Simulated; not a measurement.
# Ni2Si2Nd, PBE +U: a self-consistent calculation at fixed positions

Program: an electronic-structure code (development build), plane waves with its own PAW datasets. The cell is a known structure type with other elements put in, at an estimated volume. It was generated, and needn't be a real material.

## Input

Lengths are in Å, energies in eV and positions fractional. Keys for the starting density, mixing and convergence are left out.

```yaml
crystal:
  lattice:
    - [0.0, 4.0610187, 0.0]
    - [4.0610187, 0.0, 0.0]
    - [2.03050984, 2.03050984, -4.71919588]
  atoms:
    - { symbol: Ni, position: [0.75, 0.25, 0.5], spin: 2.0 }
    - { symbol: Ni, position: [0.25, 0.75, 0.5], spin: -2.0 }
    - { symbol: Si, position: [0.375, 0.375, 0.25] }
    - { symbol: Si, position: [0.625, 0.625, 0.75] }
    - { symbol: Nd, position: [0.0, 0.0, 0.0], spin: 3.0 }
kpoints:
  mp_grid: { grid: [5, 5, 4], shift: [0.0, 0.0, 0.0] }
magnetization:
  spin_polarized: true
scf:
  occupations: { method: cold, width: 0.2619 }
hamiltonian:
  pseudopotentials: { kind: paw }
  xc: pbe
  hubbard:
    projectors: all-electron-ortho-atomic
    sites:
      - { species: Nd, l: f, u: 7.23, j: 0.54 }
      - { species: Ni, l: d, u: 6.47, j: 0.88 }
basis:
  ecutwfc: 420
```

## Result

- Free energy: -20280.8234 eV per cell, -4056.1647 eV per atom (its zero depends on the PAW datasets)
- Energy extrapolated to zero smearing: -20280.8375 eV per cell
- Valence electrons: 58
- k-points at the start of the run: 51 (the crystal's symmetry wasn't imposed)
- Spin: collinear
- Total spin moment of the cell: about 3.1 μB

Electrons near each atom are the smooth valence density's integral over a sphere (radii in Å: Ni 1.38, Si 1.40, Nd 1.40). The spheres may overlap, only waves up to 11 Å⁻¹ are summed, and the values aren't ionic charges. The spin moments are the program's own, from other spheres that don't overlap.

| Atom | Electrons | Spin moment, μB |
|---|---|---|
| Ni 1 | 17.96 | 0.00 |
| Ni 2 | 17.96 | 0.00 |
| Si 3 | 3.62 | -0.01 |
| Si 4 | 3.62 | -0.01 |
| Nd 5 | 11.48 | 3.01 |

Long-wave Fourier components of the smooth valence density, as its integral over the cell times exp(-iG·r), in electrons:

| h k l | d, Å | Re | Im |
|---|---|---|---|
| 0 0 1 | 4.719 | -22.1 | 0.00 |
| 0 1 1 | 3.730 | 5.72 | 0.00 |
| 1 0 1 | 3.730 | 5.72 | 0.00 |
| 0 1 0 | 3.730 | 5.72 | 0.00 |
| 1 0 0 | 3.730 | 5.72 | 0.00 |
| 1 -1 0 | 2.872 | -18.9 | 0.00 |
| 1 1 1 | 2.872 | -18.9 | 0.00 |
| 0 1 2 | 2.487 | 5.60 | 0.00 |
| 1 0 2 | 2.487 | 5.61 | 0.00 |
| 0 1 -1 | 2.487 | 5.61 | 0.00 |
| 1 0 -1 | 2.487 | 5.61 | 0.00 |
| 1 1 2 | 2.453 | 29.3 | 0.00 |
| 1 -1 1 | 2.453 | 29.3 | 0.00 |
| 1 -1 -1 | 2.453 | 29.3 | 0.00 |

This state isn't known to be the ground state. An open f shell has many self-consistent states, and a run often ends in a higher one.
